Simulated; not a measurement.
# N6Cl4Ti2Se4, a composed functional: a self-consistent calculation at fixed positions

Program: an electronic-structure code (development build), plane waves with its own PAW datasets. The cell is a known structure type with other elements put in, at an estimated volume. It was generated, and needn't be a real material.

## Input

Lengths are in Å, energies in eV and positions fractional. Keys for the starting density, mixing and convergence are left out.

```yaml
crystal:
  lattice:
    - [5.811483, 0.0, 0.0]
    - [-0.93352, 7.01509, 0.0]
    - [-1.313886, -0.918505, 7.697067]
  atoms:
    - { symbol: "N", position: [0.9345, 0.078, 0.8591] }
    - { symbol: "N", position: [0.0655, 0.922, 0.1409] }
    - { symbol: "N", position: [0.3392, 0.3044, 0.8423] }
    - { symbol: "N", position: [0.6608, 0.6956, 0.1577] }
    - { symbol: Cl, position: [0.3741, 0.8763, 0.8243] }
    - { symbol: Cl, position: [0.6259, 0.1237, 0.1757] }
    - { symbol: Ti, position: [0.2422, 0.1502, 0.9846], spin: 1.0 }
    - { symbol: Ti, position: [0.7578, 0.8498, 0.0154], spin: 1.0 }
    - { symbol: Se, position: [0.2559, 0.3705, 0.6538] }
    - { symbol: Se, position: [0.7441, 0.6295, 0.3462] }
    - { symbol: "N", position: [0.9853, 0.266, 0.5792] }
    - { symbol: "N", position: [0.0147, 0.734, 0.4208] }
    - { symbol: Cl, position: [0.1966, 0.377, 0.2017] }
    - { symbol: Cl, position: [0.8034, 0.623, 0.7983] }
    - { symbol: Se, position: [0.8169, 0.1262, 0.6713] }
    - { symbol: Se, position: [0.1831, 0.8738, 0.3287] }
kpoints:
  mp_grid: { grid: [3, 3, 3], shift: [0.0, 0.5, 0.0] }
magnetization:
  spin_polarized: true
scf:
  occupations: { method: gaussian, width: 0.199 }
hamiltonian:
  pseudopotentials: { kind: paw }
  xc:
    exchange: { pbe: { weight: 1.0, kappa: 1.222, mu: 0.245 } }
    correlation: { pbe: { weight: 1.0, beta: 0.0573 } }
basis:
  ecutwfc: 420
```

## Result

- Free energy: -33663.0566 eV per cell, -2103.9410 eV per atom (its zero depends on the PAW datasets)
- Energy extrapolated to zero smearing: -33663.0082 eV per cell
- Valence electrons: 146
- k-points at the start of the run: 14
- Spin: collinear, with every site's spin moment under 0.01 μB

Electrons near each atom are the smooth valence density's integral over a sphere (radii in Å: N 1.02, Cl 1.28, Ti 1.40, Se 1.40). The spheres may overlap, only waves up to 11 Å⁻¹ are summed, and the values aren't ionic charges.

| Atom | Electrons |
|---|---|
| N 1 | 5.26 |
| N 2 | 5.26 |
| N 3 | 5.28 |
| N 4 | 5.28 |
| Cl 5 | 6.28 |
| Cl 6 | 6.28 |
| Ti 7 | 11.85 |
| Ti 8 | 11.85 |
| Se 9 | 16.44 |
| Se 10 | 16.44 |
| N 11 | 5.47 |
| N 12 | 5.47 |
| Cl 13 | 6.25 |
| Cl 14 | 6.25 |
| Se 15 | 16.59 |
| Se 16 | 16.59 |

Long-wave Fourier components of the smooth valence density, as its integral over the cell times exp(-iG·r), in electrons:

| h k l | d, Å | Re | Im |
|---|---|---|---|
| 0 0 1 | 7.697 | 3.26 | 0.00 |
| 0 1 0 | 6.966 | 16.9 | 0.00 |
| 1 0 0 | 5.665 | 19.4 | 0.00 |
| 0 1 -1 | 5.499 | -16.5 | 0.00 |
| 1 0 -1 | 5.019 | -13.7 | 0.00 |
| 0 1 1 | 4.885 | 52.0 | 0.00 |
| 1 -1 0 | 4.759 | 32.0 | 0.00 |
| 1 0 1 | 4.211 | -8.00 | 0.00 |
| 1 -1 -1 | 4.184 | 46.4 | 0.00 |
| 1 1 0 | 4.103 | -13.4 | 0.00 |
| 1 1 -1 | 3.968 | -4.99 | 0.00 |
| 1 -1 1 | 3.924 | -17.4 | 0.00 |
| 0 0 2 | 3.849 | -18.8 | 0.00 |
| 0 1 -2 | 3.551 | 38.2 | 0.00 |

This state isn't known to be the ground state.
